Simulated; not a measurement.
# Br, a composed functional: a self-consistent calculation at fixed positions

Program: an electronic-structure code (development build), plane waves with its own PAW datasets. The system is an isolated atom, molecule or cluster in a periodic box.

## Input

Lengths are in Å, energies in eV and positions fractional. Keys for the starting density, mixing and convergence are left out.

```yaml
crystal:
  lattice:
    - [11.815996, 0.0, 0.0]
    - [0.0, 11.613662, 0.0]
    - [0.0, 0.0, 11.886336]
  atoms:
    - { symbol: Br, position: [0.804241, 0.48088, 0.837349] }
kpoints:
  mp_grid: { grid: [1, 1, 1], shift: [0.0, 0.0, 0.0] }
magnetization:
  spin_polarized: false
scf:
  occupations: { method: fermi_dirac, width: 0.0179 }
  lower_state_search: "off"
hamiltonian:
  pseudopotentials: { kind: paw }
  xc:
    exchange: { pbe: { weight: 1.0, kappa: 1.003, mu: 0.2422 } }
    correlation: pbesol
basis:
  ecutwfc: 420
```

## Result

- Free energy: -2803.3060 eV per cell, -2803.3060 eV per atom (its zero depends on the PAW datasets)
- Energy extrapolated to zero smearing: -2803.2818 eV per cell
- Valence electrons: 7
- k-points at the start of the run: 1
- Spin: not polarised

Electrons near each atom are the smooth valence density's integral over a sphere (radii in Å: Br 1.40). The spheres may overlap, only waves up to 11 Å⁻¹ are summed, and the values aren't ionic charges.

| Atom | Electrons |
|---|---|
| Br 1 | 5.70 |

Long-wave Fourier components of the smooth valence density, as its integral over the cell times exp(-iG·r), in electrons:

| h k l | d, Å | Re | Im |
|---|---|---|---|
| 0 0 1 | 11.886 | 3.44 | 5.62 |
| 1 0 0 | 11.816 | 2.20 | 6.20 |
| 0 1 0 | 11.614 | -6.52 | -0.79 |
| 1 0 1 | 8.380 | -3.90 | 4.81 |
| 1 0 -1 | 8.380 | 6.06 | 1.28 |
| 0 1 1 | 8.307 | -2.57 | -5.63 |
| 0 1 -1 | 8.307 | -3.84 | 4.85 |
| 1 1 0 | 8.283 | -1.35 | -6.03 |
| 1 -1 0 | 8.283 | -2.75 | -5.54 |
| 1 1 1 | 6.796 | 4.18 | -4.05 |
| 1 1 -1 | 6.796 | -5.51 | -1.88 |
| 1 -1 1 | 6.796 | 3.10 | -4.93 |
| 1 -1 -1 | 6.796 | -5.80 | -0.51 |
| 0 0 2 | 5.943 | -2.51 | 4.90 |

This state isn't known to be the ground state.
